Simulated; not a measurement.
# Na4O8Co2Ge2, PBE: a self-consistent calculation at fixed positions

Program: an electronic-structure code (development build), plane waves with its own PAW datasets. The cell is strained, with displaced atoms. It was generated, and needn't be a real material.

## Input

Lengths are in Å, energies in eV and positions fractional. Keys for the starting density, mixing and convergence are left out.

```yaml
crystal:
  lattice:
    - [5.221613, -0.122816, 0.094482]
    - [-0.166464, 7.07466, 0.118479]
    - [0.099415, 0.092547, 5.461374]
  atoms:
    - { symbol: Na, position: [0.47966, 0.256812, 0.318921] }
    - { symbol: Na, position: [0.98603, 0.742871, 0.678242] }
    - { symbol: O, position: [0.920484, 0.2316, 0.397448] }
    - { symbol: O, position: [0.436546, 0.72521, 0.614789] }
    - { symbol: O, position: [0.41839, 0.546277, 0.149827] }
    - { symbol: O, position: [0.938524, 0.052336, 0.842253] }
    - { symbol: O, position: [0.359131, 0.951078, 0.21925] }
    - { symbol: O, position: [0.87169, 0.452187, 0.791282] }
    - { symbol: Na, position: [0.992217, 0.49212, 0.183807] }
    - { symbol: Na, position: [0.493554, 0.988128, 0.82152] }
    - { symbol: Co, position: [0.995839, 0.011532, 0.183776] }
    - { symbol: Co, position: [0.498043, 0.493531, 0.824046] }
    - { symbol: O, position: [0.838327, 0.766252, 0.285162] }
    - { symbol: O, position: [0.33575, 0.277932, 0.707218] }
    - { symbol: Ge, position: [0.009772, 0.240402, 0.676925] }
    - { symbol: Ge, position: [0.499068, 0.75157, 0.317288] }
kpoints:
  mp_grid: { grid: [4, 3, 4], shift: [0.5, 0.5, 0.0] }
magnetization:
  spin_polarized: false
scf:
  occupations: { method: fermi_dirac }
  lower_state_search: "off"
hamiltonian:
  pseudopotentials: { kind: paw }
  xc: pbe
basis:
  ecutwfc: 420
```

## Result

- Free energy: -29326.3674 eV per cell, -1832.8980 eV per atom (its zero depends on the PAW datasets)
- Energy extrapolated to zero smearing: -29326.0099 eV per cell
- Valence electrons: 146
- k-points at the start of the run: 24
- Spin: not polarised

Electrons near each atom are the smooth valence density's integral over a sphere (radii in Å: Na 1.40, O 0.95, Co 1.39, Ge 1.40). The spheres may overlap, only waves up to 11 Å⁻¹ are summed, and the values aren't ionic charges.

| Atom | Electrons |
|---|---|
| Na 1 | 8.49 |
| Na 2 | 8.45 |
| O 3 | 5.88 |
| O 4 | 5.84 |
| O 5 | 5.76 |
| O 6 | 5.90 |
| O 7 | 5.79 |
| O 8 | 5.71 |
| Na 9 | 8.61 |
| Na 10 | 8.50 |
| Co 11 | 16.91 |
| Co 12 | 17.12 |
| O 13 | 5.75 |
| O 14 | 5.81 |
| Ge 15 | 16.13 |
| Ge 16 | 15.50 |

Long-wave Fourier components of the smooth valence density, as its integral over the cell times exp(-iG·r), in electrons:

| h k l | d, Å | Re | Im |
|---|---|---|---|
| 0 1 0 | 7.066 | -0.64 | -1.70 |
| 0 0 1 | 5.456 | 0.05 | -0.35 |
| 1 0 0 | 5.215 | 0.52 | -1.27 |
| 0 1 1 | 4.393 | 14.0 | -15.8 |
| 1 -1 0 | 4.295 | 21.4 | 16.2 |
| 0 1 -1 | 4.247 | -15.3 | 15.7 |
| 1 1 0 | 4.103 | 15.5 | -18.9 |
| 1 0 1 | 3.842 | -0.58 | -2.68 |
| 1 0 -1 | 3.701 | -1.32 | 2.71 |
| 0 2 0 | 3.533 | 3.35 | -0.19 |
| 1 -1 1 | 3.391 | 7.10 | -4.76 |
| 1 1 1 | 3.361 | 7.68 | 5.33 |
| 1 -1 -1 | 3.359 | 5.90 | -6.66 |
| 1 1 -1 | 3.203 | 8.63 | 5.80 |

This state isn't known to be the ground state.
